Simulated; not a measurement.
# Mg4Cl8O8H16, a composed functional: a self-consistent calculation at fixed positions

Program: an electronic-structure code (development build), plane waves with its own PAW datasets. The cell is a slab in vacuum. It was generated, and needn't be a real material.

## Input

Lengths are in Å, energies in eV and positions fractional. Keys for the starting density, mixing and convergence are left out.

```yaml
crystal:
  lattice:
    - [5.71123, 0.0, 0.0]
    - [0.370003, -3.694557, 0.0]
    - [0.0, 0.0, 30.830465]
  atoms:
    - { symbol: Mg, position: [0.951112, 0.065901, 0.057627] }
    - { symbol: Mg, position: [0.807655, 0.213473, 0.23393] }
    - { symbol: Mg, position: [0.646684, 0.377296, 0.40933] }
    - { symbol: Mg, position: [0.510034, 0.552792, 0.5876] }
    - { symbol: Cl, position: [0.156919, 0.534755, 0.099879] }
    - { symbol: Cl, position: [0.993115, 0.683695, 0.27614] }
    - { symbol: Cl, position: [0.864754, 0.848125, 0.454587] }
    - { symbol: Cl, position: [0.713493, 0.020213, 0.629256] }
    - { symbol: Cl, position: [0.743623, 0.611296, 0.011984] }
    - { symbol: Cl, position: [0.596346, 0.744457, 0.190973] }
    - { symbol: Cl, position: [0.464454, 0.906652, 0.368053] }
    - { symbol: Cl, position: [0.314437, 0.094268, 0.544166] }
    - { symbol: O, position: [0.221469, 0.017404, 0.016492] }
    - { symbol: O, position: [0.084575, 0.185266, 0.193613] }
    - { symbol: O, position: [0.924996, 0.336155, 0.366846] }
    - { symbol: O, position: [0.76843, 0.502558, 0.546929] }
    - { symbol: O, position: [0.683436, 0.079507, 0.098667] }
    - { symbol: O, position: [0.529681, 0.233327, 0.27189] }
    - { symbol: O, position: [0.383358, 0.418899, 0.450281] }
    - { symbol: O, position: [0.224849, 0.590362, 0.629013] }
    - { symbol: H, position: [0.37245, 0.871057, 0.015665] }
    - { symbol: H, position: [0.231451, 0.031543, 0.19147] }
    - { symbol: H, position: [0.085317, 0.194423, 0.368965] }
    - { symbol: H, position: [0.934608, 0.340228, 0.547327] }
    - { symbol: H, position: [0.079945, 0.316434, 0.162734] }
    - { symbol: H, position: [0.945919, 0.456031, 0.340331] }
    - { symbol: H, position: [0.789612, 0.643366, 0.518881] }
    - { symbol: H, position: [0.641634, 0.807507, 0.69477] }
    - { symbol: H, position: [0.536377, 0.233695, 0.097909] }
    - { symbol: H, position: [0.392162, 0.413557, 0.273228] }
    - { symbol: H, position: [0.229763, 0.563275, 0.449358] }
    - { symbol: H, position: [0.077613, 0.733093, 0.628256] }
    - { symbol: H, position: [0.664488, 0.984394, 0.124495] }
    - { symbol: H, position: [0.502917, 0.137011, 0.301561] }
    - { symbol: H, position: [0.372271, 0.307666, 0.479585] }
    - { symbol: H, position: [0.213776, 0.454533, 0.655229] }
kpoints:
  mp_grid: { grid: [3, 5, 1], shift: [0.0, 0.5, 0.0] }
magnetization:
  spin_polarized: false
scf:
  occupations: { method: fermi_dirac }
  lower_state_search: "off"
hamiltonian:
  pseudopotentials: { kind: paw }
  xc: { exchange: { pbe: 0.5, rpw86: 0.5 }, correlation: pbe }
basis:
  ecutwfc: 420
```

## Result

- Free energy: -21252.0962 eV per cell, -590.3360 eV per atom (its zero depends on the PAW datasets)
- Energy extrapolated to zero smearing: -21251.9409 eV per cell
- Valence electrons: 160
- k-points at the start of the run: 8
- Spin: not polarised

Electrons near each atom are the smooth valence density's integral over a sphere (radii in Å: Mg 1.40, Cl 1.28, O 0.95, H 0.66). The spheres may overlap, only waves up to 11 Å⁻¹ are summed, and the values aren't ionic charges.

| Atom | Electrons |
|---|---|
| Mg 1 | 9.27 |
| Mg 2 | 9.32 |
| Mg 3 | 9.27 |
| Mg 4 | 9.31 |
| Cl 5 | 6.24 |
| Cl 6 | 6.28 |
| Cl 7 | 6.24 |
| Cl 8 | 6.21 |
| Cl 9 | 6.14 |
| Cl 10 | 6.26 |
| Cl 11 | 6.28 |
| Cl 12 | 6.26 |
| O 13 | 5.66 |
| O 14 | 5.96 |
| O 15 | 6.01 |
| O 16 | 5.92 |
| O 17 | 6.12 |
| O 18 | 6.00 |
| O 19 | 6.01 |
| O 20 | 6.05 |
| H 21 | 1.03 |
| H 22 | 1.04 |
| H 23 | 0.93 |
| H 24 | 0.80 |
| H 25 | 0.82 |
| H 26 | 1.11 |
| H 27 | 0.91 |
| H 28 | 0.45 |
| H 29 | 1.04 |
| H 30 | 1.01 |
| H 31 | 1.01 |
| H 32 | 1.09 |
| H 33 | 1.31 |
| H 34 | 0.97 |
| H 35 | 0.97 |
| H 36 | 1.06 |

Long-wave Fourier components of the smooth valence density, as its integral over the cell times exp(-iG·r), in electrons:

| h k l | d, Å | Re | Im |
|---|---|---|---|
| 0 0 1 | 30.831 | -26.6 | -51.7 |
| 0 0 2 | 15.415 | 20.9 | -30.3 |
| 0 0 3 | 10.277 | 10.5 | 2.38 |
| 0 0 4 | 7.708 | -3.93 | -12.8 |
| 0 0 5 | 6.166 | 29.1 | -25.3 |
| 1 0 0 | 5.683 | -3.72 | 20.7 |
| 1 0 1 | 5.589 | 34.9 | -11.9 |
| 1 0 -1 | 5.589 | 7.80 | 4.32 |
| 1 0 2 | 5.332 | -6.32 | -6.34 |
| 1 0 -2 | 5.332 | -0.50 | 0.02 |
| 0 0 6 | 5.138 | -24.1 | -11.5 |
| 1 0 3 | 4.973 | 2.97 | -7.61 |
| 1 0 -3 | 4.973 | 1.73 | 7.73 |
| 1 0 4 | 4.574 | 7.46 | -1.17 |

This state isn't known to be the ground state.
